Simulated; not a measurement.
# Tm2O2Cl2, r2SCAN +U: a self-consistent calculation at fixed positions

Program: an electronic-structure code (development build), plane waves with its own PAW datasets. The cell is a known structure type with other elements put in, at an estimated volume. It was generated, and needn't be a real material.

## Input

Lengths are in Å, energies in eV and positions fractional. Keys for the starting density, mixing and convergence are left out.

```yaml
crystal:
  lattice:
    - [3.613233, 0.0, 0.0]
    - [0.0, 3.613233, 0.0]
    - [0.0, 0.0, 8.519623]
  atoms:
    - { symbol: Tm, position: [0.0, 0.5, 0.125] }
    - { symbol: Tm, position: [0.5, 0.0, 0.875] }
    - { symbol: O, position: [0.0, 0.0, 0.0] }
    - { symbol: O, position: [0.5, 0.5, 0.0] }
    - { symbol: Cl, position: [0.0, 0.5, 0.68] }
    - { symbol: Cl, position: [0.5, 0.0, 0.32] }
kpoints:
  mp_grid: { grid: [5, 5, 2], shift: [0.5, 0.5, 0.5] }
magnetization:
  spin_polarized: false
scf:
  occupations: { method: fermi_dirac }
hamiltonian:
  pseudopotentials: { kind: paw }
  xc: r2scan
  hubbard:
    projectors: all-electron-ortho-atomic
    sites: [{ species: Tm, l: f, u_eff: 5.85 }]
basis:
  ecutwfc: 500
```

## Result

- Free energy: -29158.0206 eV per cell, -4859.6701 eV per atom (its zero depends on the PAW datasets)
- Energy extrapolated to zero smearing: -29158.0205 eV per cell
- Valence electrons: 72
- k-points at the start of the run: 6
- Spin: not polarised

Electrons near each atom are the smooth valence density's integral over a sphere (radii in Å: Tm 1.40, O 0.95, Cl 1.28). The spheres may overlap, only waves up to 11 Å⁻¹ are summed, and the values aren't ionic charges.

| Atom | Electrons |
|---|---|
| Tm 1 | 21.14 |
| Tm 2 | 21.14 |
| O 3 | 5.96 |
| O 4 | 5.96 |
| Cl 5 | 6.24 |
| Cl 6 | 6.24 |

Eigenvalues of the Hubbard occupation matrices (for one spin):

- Tm 1 4f: 0.04 1.00 1.00 1.00 1.00 1.00 1.00
- Tm 2 4f: 0.04 1.00 1.00 1.00 1.00 1.00 1.00

Long-wave Fourier components of the smooth valence density, as its integral over the cell times exp(-iG·r), in electrons:

| h k l | d, Å | Re | Im |
|---|---|---|---|
| 0 0 1 | 8.520 | 36.6 | 0.00 |
| 0 0 2 | 4.260 | 4.42 | 0.00 |
| 0 1 1 | 3.326 | 0.00 | 15.9 |
| 0 1 -1 | 3.326 | 0.00 | -15.9 |
| 1 0 1 | 3.326 | 0.00 | -15.9 |
| 1 0 -1 | 3.326 | 0.00 | 15.9 |
| 0 0 3 | 2.840 | -6.38 | 0.00 |
| 0 1 2 | 2.756 | 0.00 | 34.4 |
| 0 1 -2 | 2.756 | 0.00 | -34.4 |
| 1 0 2 | 2.756 | 0.00 | -34.4 |
| 1 0 -2 | 2.756 | 0.00 | 34.4 |
| 1 1 0 | 2.555 | -25.3 | 0.00 |
| 1 -1 0 | 2.555 | -25.3 | 0.00 |
| 1 1 1 | 2.447 | -9.45 | 0.00 |

This state isn't known to be the ground state.
